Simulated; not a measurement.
# SrRhRb2F6, a composed functional: a self-consistent calculation at fixed positions

Program: an electronic-structure code (development build), plane waves with its own PAW datasets. The cell is a known structure type with other elements put in, at an estimated volume. It was generated, and needn't be a real material.

## Input

Lengths are in Å, energies in eV and positions fractional. Keys for the starting density, mixing and convergence are left out.

```yaml
crystal:
  lattice:
    - [0.0, 4.267832, 4.267832]
    - [4.267832, 0.0, 4.267832]
    - [4.267832, 4.267832, 0.0]
  atoms:
    - { symbol: Sr, position: [0.5, 0.5, 0.5] }
    - { symbol: Rh, position: [0.0, 0.0, 0.0] }
    - { symbol: Rb, position: [0.25, 0.25, 0.25] }
    - { symbol: Rb, position: [0.75, 0.75, 0.75] }
    - { symbol: F, position: [0.766, 0.234, 0.234] }
    - { symbol: F, position: [0.234, 0.766, 0.234] }
    - { symbol: F, position: [0.234, 0.766, 0.766] }
    - { symbol: F, position: [0.766, 0.234, 0.766] }
    - { symbol: F, position: [0.234, 0.234, 0.766] }
    - { symbol: F, position: [0.766, 0.766, 0.234] }
kpoints:
  mp_grid: { grid: [4, 4, 4], shift: [0.0, 0.0, 0.0] }
magnetization:
  spin_polarized: false
scf:
  occupations: { method: gaussian, width: 0.0113 }
  lower_state_search: "off"
hamiltonian:
  pseudopotentials: { kind: paw }
  xc: { exchange: b88, correlation: pbe }
basis:
  ecutwfc: 420
```

## Result

- Free energy: -21403.5434 eV per cell, -2140.3543 eV per atom (its zero depends on the PAW datasets)
- Energy extrapolated to zero smearing: -21403.5434 eV per cell
- Valence electrons: 87
- k-points at the start of the run: 8
- Spin: not polarised

Electrons near each atom are the smooth valence density's integral over a sphere (radii in Å: Sr 1.40, Rh 1.40, Rb 1.40, F 0.96). The spheres may overlap, only waves up to 11 Å⁻¹ are summed, and the values aren't ionic charges.

| Atom | Electrons |
|---|---|
| Sr 1 | 8.35 |
| Rh 2 | 16.78 |
| Rb 3 | 7.47 |
| Rb 4 | 7.47 |
| F 5 | 6.76 |
| F 6 | 6.76 |
| F 7 | 6.76 |
| F 8 | 6.76 |
| F 9 | 6.76 |
| F 10 | 6.76 |

Long-wave Fourier components of the smooth valence density, as its integral over the cell times exp(-iG·r), in electrons:

| h k l | d, Å | Re | Im |
|---|---|---|---|
| 0 0 1 | 4.928 | 10.8 | 0.00 |
| 0 1 0 | 4.928 | 10.8 | 0.00 |
| 1 0 0 | 4.928 | 10.8 | 0.00 |
| 1 1 1 | 4.928 | 10.8 | 0.00 |
| 0 1 1 | 4.268 | 20.9 | 0.00 |
| 1 0 1 | 4.268 | 20.9 | 0.00 |
| 1 1 0 | 4.268 | 20.9 | 0.00 |
| 0 1 -1 | 3.018 | 13.3 | 0.00 |
| 1 0 -1 | 3.018 | 13.3 | 0.00 |
| 1 1 2 | 3.018 | 13.3 | 0.00 |
| 1 2 1 | 3.018 | 13.3 | 0.00 |
| 1 -1 0 | 3.018 | 13.3 | 0.00 |
| 2 1 1 | 3.018 | 13.3 | 0.00 |
| 0 1 2 | 2.574 | 4.49 | 0.00 |

This state isn't known to be the ground state.
